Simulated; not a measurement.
# F8Be6Sr2, a composed functional: a self-consistent calculation at fixed positions

Program: an electronic-structure code (development build), plane waves with its own PAW datasets. The cell is a known structure type with other elements put in, at an estimated volume, with no exact symmetry. It was generated, and needn't be a real material.

## Input

Lengths are in Å, energies in eV and positions fractional. Keys for the starting density, mixing and convergence are left out.

```yaml
crystal:
  lattice:
    - [4.92089744, 0.07962383, -0.02884977]
    - [-2.39149273, 4.14213193, -0.0137142]
    - [-0.05605327, -0.06312971, 9.26106218]
  atoms:
    - { symbol: F, position: [0.660559, 0.324749, 0.249842] }
    - { symbol: F, position: [0.345075, 0.66501, 0.75942] }
    - { symbol: Be, position: [0.014373, 0.99116, 0.001909] }
    - { symbol: Be, position: [0.001066, 0.999501, 0.486538] }
    - { symbol: F, position: [0.66983, 0.007542, 0.005736] }
    - { symbol: F, position: [0.342626, 0.31114, 0.497977] }
    - { symbol: F, position: [0.973307, 0.666059, 0.999423] }
    - { symbol: F, position: [0.664152, 0.033484, 0.501941] }
    - { symbol: F, position: [0.316336, 0.341028, 0.986079] }
    - { symbol: F, position: [0.003592, 0.657449, 0.50004] }
    - { symbol: Sr, position: [0.318498, 0.631925, 0.253742] }
    - { symbol: Sr, position: [0.672701, 0.331898, 0.744381] }
    - { symbol: Be, position: [0.305241, 0.646817, 0.574466] }
    - { symbol: Be, position: [0.321496, 0.644312, 0.920965] }
    - { symbol: Be, position: [0.675192, 0.331182, 0.072832] }
    - { symbol: Be, position: [0.681971, 0.307911, 0.434242] }
kpoints:
  mp_grid: { grid: [4, 4, 2], shift: [0.0, 0.5, 0.5] }
magnetization:
  spin_polarized: false
scf:
  occupations: { method: fermi_dirac }
  lower_state_search: "off"
hamiltonian:
  pseudopotentials: { kind: paw }
  xc:
    exchange: { pbe: { weight: 1.0, kappa: 1.207, mu: 0.1278 } }
    correlation: { pbe: { weight: 1.0, beta: 0.0586 } }
basis:
  ecutwfc: 420
```

## Result

- Free energy: -13928.7380 eV per cell, -870.5461 eV per atom (its zero depends on the PAW datasets)
- Energy extrapolated to zero smearing: -13928.6397 eV per cell
- Valence electrons: 88
- k-points at the start of the run: 16
- Spin: not polarised

Electrons near each atom are the smooth valence density's integral over a sphere (radii in Å: F 0.96, Be 1.31, Sr 1.40). The spheres may overlap, only waves up to 11 Å⁻¹ are summed, and the values aren't ionic charges.

| Atom | Electrons |
|---|---|
| F 1 | 6.75 |
| F 2 | 6.79 |
| Be 3 | 4.17 |
| Be 4 | 3.28 |
| F 5 | 6.76 |
| F 6 | 6.78 |
| F 7 | 6.82 |
| F 8 | 6.84 |
| F 9 | 6.81 |
| F 10 | 6.80 |
| Sr 11 | 8.12 |
| Sr 12 | 8.13 |
| Be 13 | 2.87 |
| Be 14 | 4.10 |
| Be 15 | 3.35 |
| Be 16 | 4.48 |

Long-wave Fourier components of the smooth valence density, as its integral over the cell times exp(-iG·r), in electrons:

| h k l | d, Å | Re | Im |
|---|---|---|---|
| 0 0 1 | 9.260 | -0.22 | 0.31 |
| 0 0 2 | 4.630 | 15.4 | 1.38 |
| 1 0 0 | 4.301 | -11.4 | 0.56 |
| 1 -1 0 | 4.180 | -12.2 | -0.40 |
| 0 1 0 | 4.180 | -12.7 | -3.17 |
| 1 0 -1 | 3.926 | -0.24 | 0.92 |
| 1 0 1 | 3.876 | 1.86 | -0.35 |
| 0 1 -1 | 3.829 | 1.14 | 2.06 |
| 1 -1 -1 | 3.815 | 3.43 | 2.16 |
| 1 -1 1 | 3.805 | 1.19 | 2.29 |
| 0 1 1 | 3.791 | -2.30 | 2.23 |
| 1 0 -2 | 3.178 | 8.34 | 1.13 |
| 1 0 2 | 3.125 | 13.2 | 0.36 |
| 0 1 -2 | 3.123 | 11.3 | 0.31 |

This state isn't known to be the ground state.
